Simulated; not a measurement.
# TeYb, r2SCAN with spin-orbit coupling: a self-consistent calculation at fixed positions

Program: an electronic-structure code (development build), plane waves with its own PAW datasets. The cell matches entry 1539725 of the Crystallography Open Database, at 1.006 times its volume per atom.

## Input

Lengths are in Å, energies in eV and positions fractional. Keys for the starting density, mixing and convergence are left out.

```yaml
crystal:
  lattice:
    - [0.0, 3.186815, 3.186815]
    - [3.186815, 0.0, 3.186815]
    - [3.186815, 3.186815, 0.0]
  atoms:
    - { symbol: Te, position: [0.0, 0.0, 0.0] }
    - { symbol: Yb, position: [0.5, 0.5, 0.5] }
kpoints:
  mp_grid: { grid: [5, 5, 5], shift: [0.0, 0.0, 0.0] }
magnetization:
  noncollinear: true
  spin_orbit: true
scf:
  occupations: { method: fermi_dirac, width: 0.0291 }
hamiltonian:
  pseudopotentials: { kind: paw_fr }
  xc: r2scan
basis:
  ecutwfc: 500
```

## Result

- Free energy: -20768.9053 eV per cell, -10384.4527 eV per atom (its zero depends on the PAW datasets)
- Energy extrapolated to zero smearing: -20768.8994 eV per cell
- Valence electrons: 40
- k-points at the start of the run: 10
- Spin: spinor wavefunctions, with every site's spin moment under 0.01 μB

Electrons near each atom are the smooth valence density's integral over a sphere (radii in Å: Te 1.40, Yb 1.40). The spheres may overlap, only waves up to 11 Å⁻¹ are summed, and the values aren't ionic charges.

| Atom | Electrons |
|---|---|
| Te 1 | 14.26 |
| Yb 2 | 21.97 |

Long-wave Fourier components of the smooth valence density, as its integral over the cell times exp(-iG·r), in electrons:

| h k l | d, Å | Re | Im |
|---|---|---|---|
| 0 0 1 | 3.680 | -7.18 | 0.00 |
| 0 1 0 | 3.680 | -7.18 | 0.00 |
| 1 0 0 | 3.680 | -7.18 | 0.00 |
| 1 1 1 | 3.680 | -7.18 | 0.00 |
| 0 1 1 | 3.187 | 26.9 | 0.00 |
| 1 0 1 | 3.187 | 26.9 | 0.00 |
| 1 1 0 | 3.187 | 26.9 | 0.00 |
| 0 1 -1 | 2.253 | 20.4 | 0.00 |
| 1 0 -1 | 2.253 | 20.4 | 0.00 |
| 1 1 2 | 2.253 | 20.4 | 0.00 |
| 1 -1 0 | 2.253 | 20.4 | 0.00 |
| 1 2 1 | 2.253 | 20.4 | 0.00 |
| 2 1 1 | 2.253 | 20.4 | 0.00 |
| 0 1 2 | 1.922 | -5.92 | 0.00 |

This state isn't known to be the ground state.
